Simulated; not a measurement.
# PdF5Cu, PBE: a self-consistent calculation at fixed positions

Program: an electronic-structure code (development build), plane waves with its own PAW datasets. The cell is a known structure type with other elements put in, at an estimated volume. It was generated, and needn't be a real material.

## Input

Lengths are in Å, energies in eV and positions fractional. Keys for the starting density, mixing and convergence are left out.

```yaml
crystal:
  lattice:
    - [5.483937, 0.0, 0.0]
    - [0.031848, 4.932076, 0.0]
    - [-0.559885, -1.106753, 3.456327]
  atoms:
    - { symbol: Pd, position: [0.0, 0.0, 0.0], spin: 1, spin_axis: [1.0, 0.0, 0.0] }
    - { symbol: F, position: [0.1389, 0.2717, 0.8031] }
    - { symbol: F, position: [0.8611, 0.7283, 0.1969] }
    - { symbol: F, position: [0.5, 0.5, 0.5] }
    - { symbol: F, position: [0.686, 0.1416, 0.8871] }
    - { symbol: F, position: [0.314, 0.8584, 0.1129] }
    - { symbol: Cu, position: [0.5, 0.5, 0.0], spin: 1, spin_axis: [-0.5, 0.86602, 0.0] }
kpoints:
  mp_grid: { grid: [4, 4, 5], shift: [0.0, 0.5, 0.5] }
magnetization:
  noncollinear: true
  spin_orbit: false
scf:
  occupations: { method: fermi_dirac }
hamiltonian:
  pseudopotentials: { kind: paw }
  xc: pbe
basis:
  ecutwfc: 420
```

## Result

- Free energy: -17634.9937 eV per cell, -2519.2848 eV per atom (its zero depends on the PAW datasets)
- Energy extrapolated to zero smearing: -17634.9016 eV per cell
- Valence electrons: 72
- k-points at the start of the run: 40
- Spin: spinor wavefunctions
- Total spin moment of the cell: about (0.0, 1.1, 0.0) μB

Electrons near each atom are the smooth valence density's integral over a sphere (radii in Å: Pd 1.40, F 0.96, Cu 1.40). The spheres may overlap, only waves up to 11 Å⁻¹ are summed, and the values aren't ionic charges. The spin moments are the program's own, under a smooth weight round each atom that overlaps its neighbours', so an atom can show some of a neighbour's spin and they needn't add up to the total.

| Atom | Electrons | Spin moment (x, y, z), μB |
|---|---|---|
| Pd 1 | 17.75 | 0.00, 0.35, 0.00 |
| F 2 | 6.68 | 0.00, 0.10, 0.00 |
| F 3 | 6.68 | 0.00, 0.10, 0.00 |
| F 4 | 6.74 | 0.00, 0.07, 0.00 |
| F 5 | 6.71 | 0.00, 0.10, 0.00 |
| F 6 | 6.71 | 0.00, 0.10, 0.00 |
| Cu 7 | 18.97 | 0.00, 0.41, 0.00 |

Long-wave Fourier components of the smooth valence density, as its integral over the cell times exp(-iG·r), in electrons:

| h k l | d, Å | Re | Im |
|---|---|---|---|
| 1 0 0 | 5.415 | -5.03 | 0.00 |
| 0 1 0 | 4.697 | -2.07 | 0.00 |
| 1 -1 0 | 3.624 | 30.8 | 0.00 |
| 1 1 0 | 3.477 | 29.2 | 0.00 |
| 0 0 1 | 3.456 | 34.4 | 0.00 |
| 0 1 -1 | 3.307 | -8.43 | 0.00 |
| 1 0 -1 | 3.148 | 0.46 | 0.00 |
| 1 1 -1 | 2.988 | 21.9 | 0.00 |
| 1 0 1 | 2.725 | 2.38 | 0.00 |
| 2 0 0 | 2.708 | 20.5 | 0.00 |
| 1 -1 1 | 2.681 | 4.85 | 0.00 |
| 0 1 1 | 2.450 | 19.0 | 0.00 |
| 2 -1 0 | 2.390 | 2.38 | 0.00 |
| 1 -1 -1 | 2.354 | 20.5 | 0.00 |

This state isn't known to be the ground state.
